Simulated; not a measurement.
# Ti4O6, r2SCAN: a self-consistent calculation at fixed positions

Program: an electronic-structure code (development build), plane waves with its own PAW datasets. The cell is strained, with displaced atoms. It was generated, and needn't be a real material.

## Input

Lengths are in Å, energies in eV and positions fractional. Keys for the starting density, mixing and convergence are left out.

```yaml
crystal:
  lattice:
    - [5.3953359, 0.00910722, -0.02834092]
    - [2.95954886, 4.52010737, -0.05289228]
    - [2.93243168, 1.56674009, 4.17478416]
  atoms:
    - { symbol: Ti, position: [0.09816868, 0.10319357, 0.08868995] }
    - { symbol: Ti, position: [0.39983005, 0.39916796, 0.40531492] }
    - { symbol: Ti, position: [0.89696971, 0.90288886, 0.89681903] }
    - { symbol: Ti, position: [0.59742415, 0.59930263, 0.6104305] }
    - { symbol: O, position: [0.70505734, 0.79799601, 0.24559949] }
    - { symbol: O, position: [0.25277853, 0.70005548, 0.7986055] }
    - { symbol: O, position: [0.79799353, 0.25049241, 0.70004448] }
    - { symbol: O, position: [0.30805519, 0.20693994, 0.74109752] }
    - { symbol: O, position: [0.75611121, 0.30072305, 0.20247019] }
    - { symbol: O, position: [0.19742538, 0.74468829, 0.30011869] }
kpoints:
  mp_grid: { grid: [4, 4, 4], shift: [0.5, 0.5, 0.0] }
magnetization:
  spin_polarized: false
scf:
  occupations: { method: cold, width: 0.0432 }
  lower_state_search: "off"
hamiltonian:
  pseudopotentials: { kind: paw }
  xc: r2scan
basis:
  ecutwfc: 500
```

## Result

- Free energy: -13411.6615 eV per cell, -1341.1662 eV per atom (its zero depends on the PAW datasets)
- Energy extrapolated to zero smearing: -13411.6615 eV per cell
- Valence electrons: 84
- k-points at the start of the run: 32
- Spin: not polarised

Electrons near each atom are the smooth valence density's integral over a sphere (radii in Å: Ti 1.40, O 0.95). The spheres may overlap, only waves up to 11 Å⁻¹ are summed, and the values aren't ionic charges.

| Atom | Electrons |
|---|---|
| Ti 1 | 15.64 |
| Ti 2 | 16.05 |
| Ti 3 | 15.79 |
| Ti 4 | 15.71 |
| O 5 | 6.39 |
| O 6 | 6.48 |
| O 7 | 6.46 |
| O 8 | 6.57 |
| O 9 | 6.46 |
| O 10 | 6.37 |

Long-wave Fourier components of the smooth valence density, as its integral over the cell times exp(-iG·r), in electrons:

| h k l | d, Å | Re | Im |
|---|---|---|---|
| 1 1 1 | 4.488 | 0.22 | -0.41 |
| 0 1 0 | 4.244 | -0.51 | -0.36 |
| 1 0 0 | 4.215 | -0.08 | 0.29 |
| 0 0 1 | 4.203 | 0.17 | 1.33 |
| 1 1 0 | 3.742 | 19.7 | 0.61 |
| 1 0 1 | 3.706 | 19.9 | -0.30 |
| 0 1 1 | 3.680 | 19.8 | 0.40 |
| 1 2 1 | 2.696 | -29.2 | 1.03 |
| 2 1 1 | 2.692 | -28.9 | -0.72 |
| 1 1 2 | 2.662 | -28.8 | 0.34 |
| 0 1 -1 | 2.578 | 17.3 | 0.19 |
| 1 -1 0 | 2.563 | 17.2 | 0.54 |
| 1 0 -1 | 2.557 | 17.2 | 1.30 |
| 2 2 1 | 2.322 | 0.52 | -0.42 |

This state isn't known to be the ground state.
